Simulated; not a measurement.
# B3BiO6, a composed functional: a self-consistent calculation at fixed positions

Program: an electronic-structure code (development build), plane waves with its own PAW datasets. The cell is strained, with displaced atoms. It was generated, and needn't be a real material.

## Input

Lengths are in Å, energies in eV and positions fractional. Keys for the starting density, mixing and convergence are left out.

```yaml
crystal:
  lattice:
    - [3.678926, 2.583115, -0.107933]
    - [3.647113, -2.537776, -0.030277]
    - [1.925775, 0.108645, -6.150154]
  atoms:
    - { symbol: B, position: [0.714744, 0.30857, 0.475809] }
    - { symbol: B, position: [0.324067, 0.195768, 0.281303] }
    - { symbol: B, position: [0.809909, 0.676853, 0.707469] }
    - { symbol: Bi, position: [0.00681, 0.022505, 0.991231] }
    - { symbol: O, position: [0.368103, 0.301731, 0.46542] }
    - { symbol: O, position: [0.668769, 0.595572, 0.571395] }
    - { symbol: O, position: [0.496602, 0.083355, 0.111084] }
    - { symbol: O, position: [0.924246, 0.499873, 0.875212] }
    - { symbol: O, position: [0.813049, 0.059849, 0.675987] }
    - { symbol: O, position: [0.982812, 0.196451, 0.311322] }
kpoints:
  mp_grid: { grid: [4, 5, 3], shift: [0.5, 0.0, 0.0] }
magnetization:
  spin_polarized: false
scf:
  occupations: { method: fermi_dirac, width: 0.0195 }
  lower_state_search: "off"
hamiltonian:
  pseudopotentials: { kind: paw }
  xc: { exchange: r2scan, correlation: pbesol }
basis:
  ecutwfc: 500
```

## Result

- Free energy: -16322.1398 eV per cell, -1632.2140 eV per atom (its zero depends on the PAW datasets)
- Energy extrapolated to zero smearing: -16322.1398 eV per cell
- Valence electrons: 60
- k-points at the start of the run: 30
- Spin: not polarised

Electrons near each atom are the smooth valence density's integral over a sphere (radii in Å: B 1.15, Bi 1.40, O 0.95). The spheres may overlap, only waves up to 11 Å⁻¹ are summed, and the values aren't ionic charges.

| Atom | Electrons |
|---|---|
| B 1 | 4.69 |
| B 2 | 5.13 |
| B 3 | 4.79 |
| Bi 4 | 12.74 |
| O 5 | 5.87 |
| O 6 | 6.01 |
| O 7 | 6.04 |
| O 8 | 6.05 |
| O 9 | 5.85 |
| O 10 | 6.04 |

Long-wave Fourier components of the smooth valence density, as the integral over the cell of the density times exp(-iG·r), in electrons:

| h k l | d, Å | Re | Im |
|---|---|---|---|
| 0 0 1 | 6.111 | 1.91 | 1.79 |
| 1 0 0 | 4.126 | 10.1 | 9.58 |
| 0 1 0 | 4.117 | 9.14 | -14.4 |
| 1 0 1 | 3.817 | 1.37 | 1.93 |
| 0 1 1 | 3.705 | 2.82 | -2.98 |
| 1 1 1 | 3.541 | 1.37 | 0.55 |
| 1 1 0 | 3.475 | 1.42 | -3.12 |
| 0 1 -1 | 3.183 | 19.3 | 7.77 |
| 1 0 -1 | 3.125 | 19.7 | -6.96 |
| 0 0 2 | 3.055 | 8.80 | -1.04 |
| 1 1 2 | 2.770 | 7.92 | -0.09 |
| 1 0 2 | 2.751 | 3.84 | 7.76 |
| 1 1 -1 | 2.678 | 1.93 | -1.89 |
| 0 1 2 | 2.670 | 4.57 | -7.06 |

This state isn't known to be the ground state.
